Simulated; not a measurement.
# B2DyRu3, r2SCAN: a self-consistent calculation at fixed positions

Program: an electronic-structure code (development build), plane waves with its own PAW datasets. The cell is a known structure type with other elements put in, then strained and with its atoms displaced. It was generated, and needn't be a real material.

## Input

Lengths are in Å, energies in eV and positions fractional. Keys for the starting density, mixing and convergence are left out.

```yaml
crystal:
  lattice:
    - [5.146856, -0.068996, -0.017751]
    - [-2.63318, 4.567134, 0.134045]
    - [-0.011458, 0.09329, 3.349629]
  atoms:
    - { symbol: B, position: [0.324905, 0.66114, 0.987714] }
    - { symbol: B, position: [0.655727, 0.33263, 0.014982] }
    - { symbol: Dy, position: [0.002553, 0.984206, 0.021554] }
    - { symbol: Ru, position: [0.510598, 0.010818, 0.492419] }
    - { symbol: Ru, position: [0.485974, 0.493684, 0.530891] }
    - { symbol: Ru, position: [0.017534, 0.504953, 0.498801] }
kpoints:
  mp_grid: { grid: [4, 4, 5], shift: [0.0, 0.0, 0.5] }
magnetization:
  spin_polarized: false
scf:
  occupations: { method: fermi_dirac, width: 0.0158 }
  lower_state_search: standard
hamiltonian:
  pseudopotentials: { kind: paw }
  xc: r2scan
basis:
  ecutwfc: 500
```

## Result

- Free energy: -28600.2673 eV per cell, -4766.7112 eV per atom (its zero depends on the PAW datasets)
- Energy extrapolated to zero smearing: -28600.2614 eV per cell
- Valence electrons: 74
- k-points at the start of the run: 42
- Spin: not polarised

Electrons near each atom are the smooth valence density's integral over a sphere (radii in Å: B 1.15, Dy 1.40, Ru 1.40). The spheres may overlap, only waves up to 11 Å⁻¹ are summed, and the values aren't ionic charges.

| Atom | Electrons |
|---|---|
| B 1 | 3.08 |
| B 2 | 3.01 |
| Dy 3 | 17.93 |
| Ru 4 | 15.60 |
| Ru 5 | 15.64 |
| Ru 6 | 15.67 |

Long-wave Fourier components of the smooth valence density, as the integral over the cell of the density times exp(-iG·r), in electrons:

| h k l | d, Å | Re | Im |
|---|---|---|---|
| 0 1 0 | 4.526 | 0.93 | 0.57 |
| 1 -1 0 | 4.525 | 1.08 | -0.33 |
| 1 0 0 | 4.424 | 1.06 | -2.04 |
| 0 0 1 | 3.346 | -14.9 | -0.40 |
| 0 1 1 | 2.764 | 19.2 | -1.89 |
| 1 -1 -1 | 2.733 | 19.8 | -3.16 |
| 1 0 1 | 2.697 | 19.2 | -2.02 |
| 1 -1 1 | 2.649 | 18.4 | -1.78 |
| 1 0 -1 | 2.641 | 18.2 | 3.70 |
| 1 -2 0 | 2.633 | 4.66 | -3.48 |
| 0 1 -1 | 2.622 | 18.3 | 5.27 |
| 1 1 0 | 2.574 | 4.85 | 4.48 |
| 2 -1 0 | 2.573 | 4.88 | -1.31 |
| 0 2 0 | 2.263 | 29.7 | 1.00 |

This state isn't known to be the ground state. Spin polarisation was switched off, and a magnetic state may lie much lower.
